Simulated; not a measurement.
# Zn13Fe, PBE +U: a self-consistent calculation at fixed positions

Program: an electronic-structure code (development build), plane waves with its own PAW datasets. The cell is disordered. It was generated, and needn't be a real material.

## Input

Lengths are in Å, energies in eV and positions fractional. Keys for the starting density, mixing and convergence are left out.

```yaml
crystal:
  lattice:
    - [5.318779, 0.104289, -0.812095]
    - [0.042738, 6.594113, -1.283216]
    - [0.308542, 0.878519, 5.720327]
  atoms:
    - { symbol: Zn, position: [0.176872, 0.757905, 0.634037] }
    - { symbol: Fe, position: [0.884366, 0.605906, 0.251831] }
    - { symbol: Zn, position: [0.966119, 0.447447, 0.67264] }
    - { symbol: Zn, position: [0.242378, 0.500604, 0.009152] }
    - { symbol: Zn, position: [0.755184, 0.894092, 0.508791] }
    - { symbol: Zn, position: [0.432575, 0.786087, 0.210522] }
    - { symbol: Zn, position: [0.029658, 0.09241, 0.778179] }
    - { symbol: Zn, position: [0.696163, 0.246484, 0.414768] }
    - { symbol: Zn, position: [0.276144, 0.407954, 0.400406] }
    - { symbol: Zn, position: [0.757035, 0.302242, 0.009546] }
    - { symbol: Zn, position: [0.33396, 0.057816, 0.489151] }
    - { symbol: Zn, position: [0.541246, 0.534703, 0.729239] }
    - { symbol: Zn, position: [0.376664, 0.134324, 0.081026] }
    - { symbol: Zn, position: [0.733067, 0.831784, 0.921375] }
kpoints:
  mp_grid: { grid: [4, 3, 3], shift: [0.0, 0.0, 0.0] }
magnetization:
  spin_polarized: false
scf:
  occupations: { method: fermi_dirac, width: 0.0346 }
  lower_state_search: "off"
hamiltonian:
  pseudopotentials: { kind: paw }
  xc: pbe
  hubbard:
    projectors: all-electron-ortho-atomic
    sites: [{ species: Fe, l: d, u_eff: 5.53 }]
basis:
  ecutwfc: 420
```

## Result

- Free energy: -47618.8492 eV per cell, -3401.3464 eV per atom (its zero depends on the PAW datasets)
- Energy extrapolated to zero smearing: -47618.8364 eV per cell
- Valence electrons: 172
- k-points at the start of the run: 19
- Spin: not polarised

Electrons near each atom are the smooth valence density's integral over a sphere (radii in Å: Zn 1.40, Fe 1.40). The spheres may overlap, only waves up to 11 Å⁻¹ are summed, and the values aren't ionic charges.

| Atom | Electrons |
|---|---|
| Zn 1 | 11.50 |
| Fe 2 | 15.64 |
| Zn 3 | 11.71 |
| Zn 4 | 11.59 |
| Zn 5 | 11.60 |
| Zn 6 | 11.47 |
| Zn 7 | 11.60 |
| Zn 8 | 11.55 |
| Zn 9 | 11.67 |
| Zn 10 | 11.49 |
| Zn 11 | 11.60 |
| Zn 12 | 11.60 |
| Zn 13 | 11.52 |
| Zn 14 | 11.33 |

Eigenvalues of the Hubbard occupation matrices (for one spin):

- Fe 2 3d: 0.05 0.82 0.86 0.94 0.95

Long-wave Fourier components of the smooth valence density, as its integral over the cell times exp(-iG·r), in electrons:

| h k l | d, Å | Re | Im |
|---|---|---|---|
| 0 1 0 | 6.704 | -12.5 | 0.49 |
| 0 0 1 | 5.767 | -8.28 | 0.44 |
| 1 0 0 | 5.351 | -1.63 | 2.78 |
| 0 1 -1 | 4.449 | -5.47 | -5.49 |
| 0 1 1 | 4.299 | -6.74 | 1.56 |
| 1 1 0 | 4.290 | -13.5 | 2.08 |
| 1 0 -1 | 4.115 | -3.17 | -11.9 |
| 1 -1 0 | 4.082 | -7.12 | -0.64 |
| 1 0 1 | 3.755 | -4.95 | 19.7 |
| 1 1 -1 | 3.611 | -7.51 | -27.6 |
| 1 -1 -1 | 3.411 | 15.1 | -8.60 |
| 0 2 0 | 3.352 | 4.36 | 1.19 |
| 1 1 1 | 3.295 | 6.52 | 17.4 |
| 1 -1 1 | 3.258 | -6.42 | 22.5 |

This state isn't known to be the ground state.
